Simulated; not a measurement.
# GaHGeCa, PBE: a self-consistent calculation at fixed positions

Program: an electronic-structure code (development build), plane waves with its own PAW datasets. The cell matches entry 4124018 of the Crystallography Open Database, at 1.038 times its volume per atom.

## Input

Lengths are in Å, energies in eV and positions fractional. Keys for the starting density, mixing and convergence are left out.

```yaml
crystal:
  lattice:
    - [2.101394, 3.639716, 0.0]
    - [-2.101394, 3.639716, 0.0]
    - [0.0, 0.0, 4.859495]
  atoms:
    - { symbol: Ga, position: [0.6667, 0.6666, 0.5652] }
    - { symbol: H, position: [0.6667, 0.6666, 0.9293] }
    - { symbol: Ge, position: [0.3333, 0.3334, 0.4243] }
    - { symbol: Ca, position: [0.0, 0.0, 0.0] }
kpoints:
  mp_grid: { grid: [5, 5, 4], shift: [0.0, 0.0, 0.5] }
magnetization:
  spin_polarized: false
scf:
  occupations: { method: fermi_dirac }
  lower_state_search: "off"
hamiltonian:
  pseudopotentials: { kind: paw }
  xc: pbe
basis:
  ecutwfc: 420
```

## Result

- Free energy: -9912.3951 eV per cell, -2478.0988 eV per atom (its zero depends on the PAW datasets)
- Energy extrapolated to zero smearing: -9912.3932 eV per cell
- Valence electrons: 38
- k-points at the start of the run: 30
- Spin: not polarised

Electrons near each atom are the smooth valence density's integral over a sphere (radii in Å: Ga 1.40, H 0.66, Ge 1.40, Ca 1.40). The spheres may overlap, only waves up to 11 Å⁻¹ are summed, and the values aren't ionic charges.

| Atom | Electrons |
|---|---|
| Ga 1 | 12.23 |
| H 2 | 0.67 |
| Ge 3 | 13.07 |
| Ca 4 | 8.41 |

Long-wave Fourier components of the smooth valence density, as its integral over the cell times exp(-iG·r), in electrons:

| h k l | d, Å | Re | Im |
|---|---|---|---|
| 0 0 1 | 4.859 | -12.4 | -0.70 |
| 0 1 0 | 3.640 | -4.39 | 0.00 |
| 1 1 0 | 3.640 | -4.38 | 0.00 |
| 1 0 0 | 3.640 | -4.38 | 0.00 |
| 0 1 1 | 2.913 | 6.31 | 1.04 |
| 0 1 -1 | 2.913 | 20.6 | 0.50 |
| 1 0 1 | 2.913 | 6.30 | 1.04 |
| 1 0 -1 | 2.913 | 20.6 | 0.50 |
| 1 1 1 | 2.913 | 20.6 | -0.50 |
| 1 1 -1 | 2.913 | 6.30 | -1.04 |
| 0 0 2 | 2.430 | 15.3 | 1.45 |
| 1 2 0 | 2.101 | 19.0 | 0.00 |
| 1 -1 0 | 2.101 | 19.0 | 0.00 |
| 2 1 0 | 2.101 | 19.0 | 0.00 |

This state isn't known to be the ground state.
